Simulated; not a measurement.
# Ta4Se8Ga, PBE: a self-consistent calculation at fixed positions

Program: an electronic-structure code (development build), plane waves with its own PAW datasets. The cell is strained, with displaced atoms. It was generated, and needn't be a real material.

## Input

Lengths are in Å, energies in eV and positions fractional. Keys for the starting density, mixing and convergence are left out.

```yaml
crystal:
  lattice:
    - [0.09166, 4.908379, 5.196003]
    - [5.061422, 0.029237, 5.258425]
    - [5.140913, 5.050293, -0.050253]
  atoms:
    - { symbol: Ta, position: [0.584014, 0.599817, 0.621994] }
    - { symbol: Ta, position: [0.197975, 0.602626, 0.604342] }
    - { symbol: Ta, position: [0.606206, 0.595083, 0.197777] }
    - { symbol: Ta, position: [0.601753, 0.190556, 0.604733] }
    - { symbol: Se, position: [0.860196, 0.86538, 0.863461] }
    - { symbol: Se, position: [0.397126, 0.869953, 0.869112] }
    - { symbol: Se, position: [0.859148, 0.861971, 0.410427] }
    - { symbol: Se, position: [0.87316, 0.401526, 0.860962] }
    - { symbol: Se, position: [0.35372, 0.370036, 0.367203] }
    - { symbol: Se, position: [0.914234, 0.366056, 0.360458] }
    - { symbol: Se, position: [0.367595, 0.372157, 0.904092] }
    - { symbol: Se, position: [0.353662, 0.916655, 0.364482] }
    - { symbol: Ga, position: [0.985914, 0.009426, 0.992354] }
kpoints:
  mp_grid: { grid: [3, 3, 3], shift: [0.0, 0.0, 0.0] }
magnetization:
  spin_polarized: false
scf:
  occupations: { method: fermi_dirac }
  lower_state_search: "off"
hamiltonian:
  pseudopotentials: { kind: paw }
  xc: pbe
basis:
  ecutwfc: 420
```

## Result

- Free energy: -87273.0935 eV per cell, -6713.3149 eV per atom (its zero depends on the PAW datasets)
- Energy extrapolated to zero smearing: -87273.0096 eV per cell
- Valence electrons: 193
- k-points at the start of the run: 14
- Spin: not polarised

Electrons near each atom are the smooth valence density's integral over a sphere (radii in Å: Ta 1.40, Se 1.40, Ga 1.40). The spheres may overlap, only waves up to 11 Å⁻¹ are summed, and the values aren't ionic charges.

| Atom | Electrons |
|---|---|
| Ta 1 | 11.48 |
| Ta 2 | 11.57 |
| Ta 3 | 11.41 |
| Ta 4 | 11.46 |
| Se 5 | 15.27 |
| Se 6 | 15.23 |
| Se 7 | 15.19 |
| Se 8 | 15.25 |
| Se 9 | 15.35 |
| Se 10 | 15.34 |
| Se 11 | 15.48 |
| Se 12 | 15.31 |
| Ga 13 | 12.29 |

Long-wave Fourier components of the smooth valence density, as its integral over the cell times exp(-iG·r), in electrons:

| h k l | d, Å | Re | Im |
|---|---|---|---|
| 0 0 1 | 5.980 | -9.99 | 11.3 |
| 1 1 1 | 5.903 | -9.78 | -7.01 |
| 0 1 0 | 5.851 | -10.6 | 7.49 |
| 1 0 0 | 5.757 | -9.09 | 6.79 |
| 1 1 0 | 5.251 | 8.51 | 0.88 |
| 0 1 1 | 5.053 | 7.28 | -0.17 |
| 1 0 1 | 4.962 | 7.07 | 0.83 |
| 0 1 -1 | 3.647 | 14.3 | -0.50 |
| 1 2 1 | 3.647 | 14.1 | -1.63 |
| 1 0 -1 | 3.636 | 13.9 | 3.27 |
| 1 1 2 | 3.602 | 13.8 | 1.59 |
| 2 1 1 | 3.567 | 15.2 | -0.11 |
| 1 -1 0 | 3.481 | 13.7 | 2.96 |
| 1 1 -1 | 3.166 | 17.1 | -12.7 |

This state isn't known to be the ground state.
